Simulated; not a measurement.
# IRb2Cl6, BLYP: a self-consistent calculation at fixed positions

Program: an electronic-structure code (development build), plane waves with its own PAW datasets. The cell is a known structure type with other elements put in, then strained and with its atoms displaced. It was generated, and needn't be a real material.

## Input

Lengths are in Å, energies in eV and positions fractional. Keys for the starting density, mixing and convergence are left out.

```yaml
crystal:
  lattice:
    - [0.041285, 5.12043, 5.127298]
    - [5.181068, -0.009776, 5.178359]
    - [5.18716, 5.177584, -0.015869]
  atoms:
    - { symbol: I, position: [0.01157, 0.990338, 0.986323] }
    - { symbol: Rb, position: [0.269748, 0.29604, 0.223294] }
    - { symbol: Rb, position: [0.774115, 0.705329, 0.790251] }
    - { symbol: Cl, position: [0.776413, 0.212496, 0.257555] }
    - { symbol: Cl, position: [0.211394, 0.824115, 0.250751] }
    - { symbol: Cl, position: [0.288966, 0.739818, 0.751367] }
    - { symbol: Cl, position: [0.747682, 0.176991, 0.846746] }
    - { symbol: Cl, position: [0.262011, 0.211424, 0.783731] }
    - { symbol: Cl, position: [0.787997, 0.766739, 0.201523] }
kpoints:
  mp_grid: { grid: [3, 3, 3], shift: [0.5, 0.0, 0.5] }
magnetization:
  spin_polarized: false
scf:
  occupations: { method: fermi_dirac }
  lower_state_search: "off"
hamiltonian:
  pseudopotentials: { kind: paw }
  xc: blyp
basis:
  ecutwfc: 420
```

## Result

- Free energy: -20602.0805 eV per cell, -2289.1201 eV per atom (its zero depends on the PAW datasets)
- Energy extrapolated to zero smearing: -20602.0151 eV per cell
- Valence electrons: 77
- k-points at the start of the run: 14
- Spin: not polarised

Electrons near each atom are the smooth valence density's integral over a sphere (radii in Å: I 1.40, Rb 1.40, Cl 1.28). The spheres may overlap, only waves up to 11 Å⁻¹ are summed, and the values aren't ionic charges.

| Atom | Electrons |
|---|---|
| I 1 | 15.41 |
| Rb 2 | 7.43 |
| Rb 3 | 7.43 |
| Cl 4 | 6.23 |
| Cl 5 | 6.25 |
| Cl 6 | 6.23 |
| Cl 7 | 6.46 |
| Cl 8 | 6.23 |
| Cl 9 | 6.31 |

Long-wave Fourier components of the smooth valence density, as its integral over the cell times exp(-iG·r), in electrons:

| h k l | d, Å | Re | Im |
|---|---|---|---|
| 0 0 1 | 5.988 | 23.3 | 0.06 |
| 0 1 0 | 5.978 | 18.6 | 1.20 |
| 1 1 1 | 5.963 | 15.7 | 0.68 |
| 1 0 0 | 5.900 | 16.1 | -1.07 |
| 0 1 1 | 5.163 | 10.7 | -0.86 |
| 1 1 0 | 5.160 | 12.0 | 3.25 |
| 1 0 1 | 5.153 | 13.0 | 0.41 |
| 0 1 -1 | 3.670 | 15.2 | -0.45 |
| 1 1 2 | 3.664 | 13.3 | 4.59 |
| 1 2 1 | 3.663 | 11.0 | -2.55 |
| 1 0 -1 | 3.637 | 12.3 | 4.09 |
| 1 -1 0 | 3.631 | 13.9 | -2.66 |
| 2 1 1 | 3.623 | 12.1 | -3.49 |
| 1 2 0 | 3.126 | 18.5 | 0.69 |

This state isn't known to be the ground state.
